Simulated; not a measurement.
# Mo4F3K, a composed functional: a self-consistent calculation at fixed positions

Program: an electronic-structure code (development build), plane waves with its own PAW datasets. The cell is a known structure type with other elements put in, at an estimated volume. It was generated, and needn't be a real material.

## Input

Lengths are in Å, energies in eV and positions fractional. Keys for the starting density, mixing and convergence are left out.

```yaml
crystal:
  lattice:
    - [3.73345794, 0.0, 0.0]
    - [0.0, 3.73345794, 0.0]
    - [0.0, 0.0, 9.02986296]
  atoms:
    - { symbol: Mo, position: [0.0, 0.5, 0.16146] }
    - { symbol: Mo, position: [0.5, 0.0, 0.16146] }
    - { symbol: Mo, position: [0.0, 0.5, 0.83854] }
    - { symbol: Mo, position: [0.5, 0.0, 0.83854] }
    - { symbol: F, position: [0.5, 0.5, 0.0] }
    - { symbol: F, position: [0.0, 0.0, 0.30109] }
    - { symbol: F, position: [0.0, 0.0, 0.69891] }
    - { symbol: K, position: [0.5, 0.5, 0.5] }
kpoints:
  mp_grid: { grid: [5, 5, 2], shift: [0.5, 0.5, 0.0] }
magnetization:
  spin_polarized: false
scf:
  occupations: { method: cold, width: 0.0683 }
  lower_state_search: "off"
hamiltonian:
  pseudopotentials: { kind: paw }
  xc: { exchange: pbe, correlation: lyp }
basis:
  ecutwfc: 420
```

## Result

- Free energy: -23772.3821 eV per cell, -2971.5478 eV per atom (its zero depends on the PAW datasets)
- Energy extrapolated to zero smearing: -23772.3796 eV per cell
- Valence electrons: 86
- k-points at the start of the run: 12
- Spin: not polarised

Electrons near each atom are the smooth valence density's integral over a sphere (radii in Å: Mo 1.40, F 0.96, K 1.40). The spheres may overlap, only waves up to 11 Å⁻¹ are summed, and the values aren't ionic charges.

| Atom | Electrons |
|---|---|
| Mo 1 | 12.81 |
| Mo 2 | 12.81 |
| Mo 3 | 12.81 |
| Mo 4 | 12.81 |
| F 5 | 6.78 |
| F 6 | 6.75 |
| F 7 | 6.75 |
| K 8 | 7.87 |

Long-wave Fourier components of the smooth valence density, as its integral over the cell times exp(-iG·r), in electrons:

| h k l | d, Å | Re | Im |
|---|---|---|---|
| 0 0 1 | 9.030 | 21.8 | 0.00 |
| 0 0 2 | 4.515 | -15.8 | 0.00 |
| 0 1 0 | 3.733 | -0.09 | 0.00 |
| 1 0 0 | 3.733 | -0.09 | 0.00 |
| 0 1 1 | 3.450 | -3.63 | 0.00 |
| 0 1 -1 | 3.450 | -3.63 | 0.00 |
| 1 0 1 | 3.450 | -3.63 | 0.00 |
| 1 0 -1 | 3.450 | -3.63 | 0.00 |
| 0 0 3 | 3.010 | -21.7 | 0.00 |
| 0 1 2 | 2.877 | -18.2 | 0.00 |
| 0 1 -2 | 2.877 | -18.2 | 0.00 |
| 1 0 2 | 2.877 | -18.2 | 0.00 |
| 1 0 -2 | 2.877 | -18.2 | 0.00 |
| 1 1 0 | 2.640 | -7.16 | 0.00 |

This state isn't known to be the ground state.
